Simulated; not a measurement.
# Ge2Ru2Yb, PBE: a self-consistent calculation at fixed positions

Program: an electronic-structure code (development build), plane waves with its own PAW datasets. The cell is strained, with displaced atoms. It was generated, and needn't be a real material.

## Input

Lengths are in Å, energies in eV and positions fractional. Keys for the starting density, mixing and convergence are left out.

```yaml
crystal:
  lattice:
    - [-0.055689, 4.237288, 0.08426]
    - [4.292116, -0.055689, 0.119295]
    - [1.97966, 1.992938, -5.00208]
  atoms:
    - { symbol: Ge, position: [0.389301, 0.371355, 0.242896] }
    - { symbol: Ge, position: [0.652684, 0.651707, 0.729455] }
    - { symbol: Ru, position: [0.771015, 0.242047, 0.499397] }
    - { symbol: Ru, position: [0.247086, 0.735024, 0.507581] }
    - { symbol: Yb, position: [0.016353, 0.973762, 0.013698] }
kpoints:
  mp_grid: { grid: [5, 5, 4], shift: [0.0, 0.5, 0.5] }
magnetization:
  spin_polarized: false
scf:
  occupations: { method: fermi_dirac }
  lower_state_search: "off"
hamiltonian:
  pseudopotentials: { kind: paw }
  xc: pbe
basis:
  ecutwfc: 420
```

## Result

- Free energy: -34144.8523 eV per cell, -6828.9705 eV per atom (its zero depends on the PAW datasets)
- Energy extrapolated to zero smearing: -34144.7474 eV per cell
- Valence electrons: 84
- k-points at the start of the run: 50
- Spin: not polarised

Electrons near each atom are the smooth valence density's integral over a sphere (radii in Å: Ge 1.40, Ru 1.40, Yb 1.40). The spheres may overlap, only waves up to 11 Å⁻¹ are summed, and the values aren't ionic charges.

| Atom | Electrons |
|---|---|
| Ge 1 | 13.31 |
| Ge 2 | 13.49 |
| Ru 3 | 15.29 |
| Ru 4 | 15.28 |
| Yb 5 | 21.96 |

Long-wave Fourier components of the smooth valence density, as its integral over the cell times exp(-iG·r), in electrons:

| h k l | d, Å | Re | Im |
|---|---|---|---|
| 0 0 1 | 5.095 | -7.26 | -1.27 |
| 0 1 0 | 4.032 | 4.02 | 4.10 |
| 1 0 0 | 3.966 | 5.68 | -0.07 |
| 0 1 1 | 3.874 | 2.18 | 1.23 |
| 1 0 1 | 3.855 | 1.67 | -2.71 |
| 1 -1 0 | 3.055 | 16.0 | -3.02 |
| 1 1 1 | 2.971 | 16.2 | -2.53 |
| 0 1 -1 | 2.737 | 30.3 | 1.62 |
| 1 0 -1 | 2.703 | 27.1 | -3.20 |
| 1 1 0 | 2.645 | 29.6 | 1.70 |
| 1 -1 1 | 2.632 | 29.2 | -7.81 |
| 1 -1 -1 | 2.608 | 31.5 | -4.53 |
| 1 0 2 | 2.599 | 27.8 | -3.55 |
| 0 1 2 | 2.593 | 27.7 | 1.15 |

This state isn't known to be the ground state.
